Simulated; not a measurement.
# Sm2P4Co2, r2SCAN: a self-consistent calculation at fixed positions

Program: an electronic-structure code (development build), plane waves with its own PAW datasets. The cell is a known structure type with other elements put in, then strained and with its atoms displaced. It was generated, and needn't be a real material.

## Input

Lengths are in Å, energies in eV and positions fractional. Keys for the starting density, mixing and convergence are left out.

```yaml
crystal:
  lattice:
    - [-0.001644, 3.882742, 0.096783]
    - [3.813703, -0.001644, 0.103426]
    - [1.644286, 1.695617, -9.647133]
  atoms:
    - { symbol: Sm, position: [0.159678, 0.117107, 0.755091] }
    - { symbol: Sm, position: [0.843178, 0.852719, 0.231397] }
    - { symbol: P, position: [0.325574, 0.342492, 0.325754] }
    - { symbol: P, position: [0.685993, 0.664709, 0.67859] }
    - { symbol: Co, position: [0.733455, 0.262509, 0.496992] }
    - { symbol: Co, position: [0.258413, 0.711392, 0.512328] }
    - { symbol: P, position: [0.460491, 0.006247, 0.007974] }
    - { symbol: P, position: [0.041683, 0.515367, 0.000986] }
kpoints:
  mp_grid: { grid: [5, 5, 2], shift: [0.0, 0.5, 0.0] }
magnetization:
  spin_polarized: false
scf:
  occupations: { method: fermi_dirac }
  lower_state_search: standard
hamiltonian:
  pseudopotentials: { kind: paw }
  xc: r2scan
basis:
  ecutwfc: 500
```

## Result

- Free energy: -29810.8370 eV per cell, -3726.3546 eV per atom (its zero depends on the PAW datasets)
- Energy extrapolated to zero smearing: -29810.6262 eV per cell
- Valence electrons: 86
- k-points at the start of the run: 26
- Spin: not polarised

Electrons near each atom are the smooth valence density's integral over a sphere (radii in Å: Sm 1.40, P 1.39, Co 1.39). The spheres may overlap, only waves up to 11 Å⁻¹ are summed, and the values aren't ionic charges.

| Atom | Electrons |
|---|---|
| Sm 1 | 13.80 |
| Sm 2 | 13.78 |
| P 3 | 4.59 |
| P 4 | 4.65 |
| Co 5 | 16.52 |
| Co 6 | 16.56 |
| P 7 | 4.42 |
| P 8 | 4.42 |

Long-wave Fourier components of the smooth valence density, as its integral over the cell times exp(-iG·r), in electrons:

| h k l | d, Å | Re | Im |
|---|---|---|---|
| 0 0 1 | 9.727 | -25.6 | 0.85 |
| 0 0 2 | 4.864 | 8.34 | -4.08 |
| 1 0 0 | 3.841 | 7.00 | -1.43 |
| 0 1 0 | 3.777 | 6.79 | 1.23 |
| 1 0 1 | 3.768 | 18.6 | -0.41 |
| 0 1 1 | 3.701 | 16.5 | 2.55 |
| 1 0 -1 | 3.405 | -10.0 | -0.47 |
| 0 1 -1 | 3.365 | -3.21 | 0.13 |
| 1 0 2 | 3.258 | -8.26 | -1.56 |
| 0 0 3 | 3.243 | -21.8 | 1.27 |
| 0 1 2 | 3.210 | -7.73 | -2.18 |
| 1 0 -2 | 2.819 | -11.6 | 0.23 |
| 0 1 -2 | 2.799 | -19.7 | -0.77 |
| 1 -1 0 | 2.722 | -7.88 | -0.53 |

This state isn't known to be the ground state.
